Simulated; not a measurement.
# Cu3VSe4Cr8Zr4, PBE: a self-consistent calculation at fixed positions

Program: an electronic-structure code (development build), plane waves with its own PAW datasets. The cell is a stack of two films. It was generated, and needn't be a real material.

## Input

Lengths are in Å, energies in eV and positions fractional. Keys for the starting density, mixing and convergence are left out.

```yaml
crystal:
  lattice:
    - [7.996798, -0.055851, 0.007252]
    - [-0.036905, 5.369655, -0.049156]
    - [0.00775, -0.079497, 8.476422]
  atoms:
    - { symbol: Cu, position: [0.132731, 0.690938, 0.348099] }
    - { symbol: Cu, position: [0.639913, 0.722596, 0.332392] }
    - { symbol: Cu, position: [0.895799, 0.240137, 0.130706] }
    - { symbol: V, position: [0.889594, 0.685688, 0.123914] }
    - { symbol: Se, position: [0.634054, 0.460951, 0.106262] }
    - { symbol: Se, position: [0.395538, 0.990146, 0.348588] }
    - { symbol: Se, position: [0.15366, 0.459161, 0.135173] }
    - { symbol: Se, position: [0.893578, 0.953969, 0.338114] }
    - { symbol: Cr, position: [0.42134, 0.349773, 0.630899] }
    - { symbol: Cr, position: [0.924149, 0.631967, 0.561304] }
    - { symbol: Cr, position: [0.418183, 0.864694, 0.648003] }
    - { symbol: Cr, position: [0.932752, 0.880687, 0.805769] }
    - { symbol: Cr, position: [0.450051, 0.611562, 0.907171] }
    - { symbol: Cr, position: [0.921312, 0.374707, 0.804971] }
    - { symbol: Zr, position: [0.243909, 0.110537, 0.89784] }
    - { symbol: Zr, position: [0.747111, 0.118837, 0.556289] }
    - { symbol: Zr, position: [0.611314, 0.137084, 0.887998] }
    - { symbol: Zr, position: [0.110298, 0.113929, 0.584182] }
    - { symbol: Cr, position: [0.178159, 0.611438, 0.740471] }
    - { symbol: Cr, position: [0.683197, 0.633691, 0.728385] }
kpoints:
  mp_grid: { grid: [3, 4, 2], shift: [0.5, 0.5, 0.5] }
magnetization:
  spin_polarized: false
scf:
  occupations: { method: fermi_dirac }
  lower_state_search: "off"
hamiltonian:
  pseudopotentials: { kind: paw }
  xc: pbe
basis:
  ecutwfc: 420
```

## Result

- Free energy: -88415.8470 eV per cell, -4420.7923 eV per atom (its zero depends on the PAW datasets)
- Energy extrapolated to zero smearing: -88415.4355 eV per cell
- Valence electrons: 294
- k-points at the start of the run: 12
- Spin: not polarised

Electrons near each atom are the smooth valence density's integral over a sphere (radii in Å: Cu 1.40, V 1.40, Se 1.40, Cr 1.40, Zr 1.40). The spheres may overlap, only waves up to 11 Å⁻¹ are summed, and the values aren't ionic charges.

| Atom | Electrons |
|---|---|
| Cu 1 | 18.81 |
| Cu 2 | 18.63 |
| Cu 3 | 18.79 |
| V 4 | 12.42 |
| Se 5 | 15.41 |
| Se 6 | 14.97 |
| Se 7 | 15.26 |
| Se 8 | 15.67 |
| Cr 9 | 13.32 |
| Cr 10 | 13.61 |
| Cr 11 | 13.48 |
| Cr 12 | 13.59 |
| Cr 13 | 13.46 |
| Cr 14 | 13.54 |
| Zr 15 | 10.06 |
| Zr 16 | 10.28 |
| Zr 17 | 10.18 |
| Zr 18 | 10.23 |
| Cr 19 | 13.55 |
| Cr 20 | 13.62 |

Long-wave Fourier components of the smooth valence density, as its integral over the cell times exp(-iG·r), in electrons:

| h k l | d, Å | Re | Im |
|---|---|---|---|
| 0 0 1 | 8.475 | -7.65 | 7.96 |
| 1 0 0 | 7.996 | 23.1 | 19.5 |
| 1 0 1 | 5.821 | 15.7 | -5.62 |
| 1 0 -1 | 5.811 | -9.35 | 24.9 |
| 0 1 0 | 5.369 | -18.9 | 31.2 |
| 0 1 -1 | 4.574 | -40.9 | -26.0 |
| 0 1 1 | 4.498 | -20.4 | -34.3 |
| 1 -1 0 | 4.486 | -1.71 | 1.25 |
| 1 1 0 | 4.429 | -3.05 | -2.50 |
| 0 0 2 | 4.238 | -41.3 | -4.66 |
| 2 0 0 | 3.998 | 15.1 | 12.0 |
| 1 -1 1 | 3.992 | 8.69 | 14.5 |
| 1 1 -1 | 3.949 | 14.1 | -17.0 |
| 1 -1 -1 | 3.938 | -4.33 | 5.70 |

This state isn't known to be the ground state.
